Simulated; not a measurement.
# AlOs, r2SCAN: a self-consistent calculation at fixed positions

Program: an electronic-structure code (development build), plane waves with its own PAW datasets. The cell is a known structure type with other elements put in, at an estimated volume. It was generated, and needn't be a real material.

## Input

Lengths are in Å, energies in eV and positions fractional. Keys for the starting density, mixing and convergence are left out.

```yaml
crystal:
  lattice:
    - [3.10522, 0.0, 0.0]
    - [0.0, 3.10522, 0.0]
    - [0.0, 0.0, 3.10522]
  atoms:
    - { symbol: Al, position: [0.5, 0.5, 0.5] }
    - { symbol: Os, position: [0.0, 0.0, 0.0] }
kpoints:
  mp_grid: { grid: [6, 6, 6], shift: [0.0, 0.0, 0.0] }
magnetization:
  spin_polarized: false
scf:
  occupations: { method: fermi_dirac }
  lower_state_search: "off"
hamiltonian:
  pseudopotentials: { kind: paw }
  xc: r2scan
basis:
  ecutwfc: 500
```

## Result

- Free energy: -11938.7489 eV per cell, -5969.3745 eV per atom (its zero depends on the PAW datasets)
- Energy extrapolated to zero smearing: -11938.7263 eV per cell
- Valence electrons: 19
- k-points at the start of the run: 20
- Spin: not polarised

Electrons near each atom are the smooth valence density's integral over a sphere (radii in Å: Al 1.40, Os 1.40). The spheres may overlap, only waves up to 11 Å⁻¹ are summed, and the values aren't ionic charges.

| Atom | Electrons |
|---|---|
| Al 1 | 2.44 |
| Os 2 | 14.86 |

Long-wave Fourier components of the smooth valence density, as its integral over the cell times exp(-iG·r), in electrons:

| h k l | d, Å | Re | Im |
|---|---|---|---|
| 0 0 1 | 3.105 | 8.85 | 0.00 |
| 0 1 0 | 3.105 | 8.85 | 0.00 |
| 1 0 0 | 3.105 | 8.85 | 0.00 |
| 0 1 1 | 2.196 | 5.90 | 0.00 |
| 0 1 -1 | 2.196 | 5.90 | 0.00 |
| 1 0 1 | 2.196 | 5.90 | 0.00 |
| 1 0 -1 | 2.196 | 5.90 | 0.00 |
| 1 1 0 | 2.196 | 5.90 | 0.00 |
| 1 -1 0 | 2.196 | 5.90 | 0.00 |
| 1 1 1 | 1.793 | 4.26 | 0.00 |
| 1 1 -1 | 1.793 | 4.26 | 0.00 |
| 1 -1 1 | 1.793 | 4.26 | 0.00 |
| 1 -1 -1 | 1.793 | 4.26 | 0.00 |
| 0 0 2 | 1.553 | 2.69 | 0.00 |

This state isn't known to be the ground state.
